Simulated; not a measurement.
# P2Sr2Ag2, PBE: a self-consistent calculation at fixed positions

Program: an electronic-structure code (development build), plane waves with its own PAW datasets. The cell is strained, with displaced atoms. It was generated, and needn't be a real material.

## Input

Lengths are in Å, energies in eV and positions fractional. Keys for the starting density, mixing and convergence are left out.

```yaml
crystal:
  lattice:
    - [4.367384, -0.079133, 0.014942]
    - [-2.252224, 3.755903, 0.002002]
    - [0.027891, 0.020417, 8.15614]
  atoms:
    - { symbol: P, position: [0.327314, 0.647161, 0.259932] }
    - { symbol: P, position: [0.713435, 0.391299, 0.773028] }
    - { symbol: Sr, position: [0.006723, 0.991087, 0.997579] }
    - { symbol: Sr, position: [0.983492, 0.957887, 0.492127] }
    - { symbol: Ag, position: [0.334769, 0.639745, 0.79185] }
    - { symbol: Ag, position: [0.721648, 0.363244, 0.243706] }
kpoints:
  mp_grid: { grid: [5, 5, 3], shift: [0.0, 0.0, 0.5] }
magnetization:
  spin_polarized: false
scf:
  occupations: { method: fermi_dirac }
  lower_state_search: "off"
hamiltonian:
  pseudopotentials: { kind: paw }
  xc: pbe
basis:
  ecutwfc: 420
```

## Result

- Free energy: -23784.5629 eV per cell, -3964.0938 eV per atom (its zero depends on the PAW datasets)
- Energy extrapolated to zero smearing: -23784.5554 eV per cell
- Valence electrons: 68
- k-points at the start of the run: 38
- Spin: not polarised

Electrons near each atom are the smooth valence density's integral over a sphere (radii in Å: P 1.39, Sr 1.40, Ag 1.40). The spheres may overlap, only waves up to 11 Å⁻¹ are summed, and the values aren't ionic charges.

| Atom | Electrons |
|---|---|
| P 1 | 4.70 |
| P 2 | 4.69 |
| Sr 3 | 8.15 |
| Sr 4 | 8.06 |
| Ag 5 | 18.32 |
| Ag 6 | 18.33 |

Long-wave Fourier components of the smooth valence density, as the integral over the cell of the density times exp(-iG·r), in electrons:

| h k l | d, Å | Re | Im |
|---|---|---|---|
| 0 0 1 | 8.156 | 5.75 | -0.93 |
| 0 0 2 | 4.078 | -21.3 | 8.45 |
| 1 -1 0 | 3.825 | -4.80 | 0.87 |
| 0 1 0 | 3.714 | -11.0 | 2.49 |
| 1 0 0 | 3.705 | -0.19 | 2.37 |
| 1 -1 1 | 3.468 | -20.6 | 6.82 |
| 1 -1 -1 | 3.459 | 17.4 | -1.14 |
| 0 1 1 | 3.387 | -19.7 | 0.83 |
| 1 0 1 | 3.384 | 18.7 | -6.76 |
| 0 1 -1 | 3.374 | 14.5 | 0.97 |
| 1 0 -1 | 3.362 | -22.3 | 1.06 |
| 1 -1 2 | 2.795 | 14.5 | -2.77 |
| 1 -1 -2 | 2.785 | 26.6 | -0.43 |
| 1 0 2 | 2.754 | 22.2 | -5.14 |

This state isn't known to be the ground state.
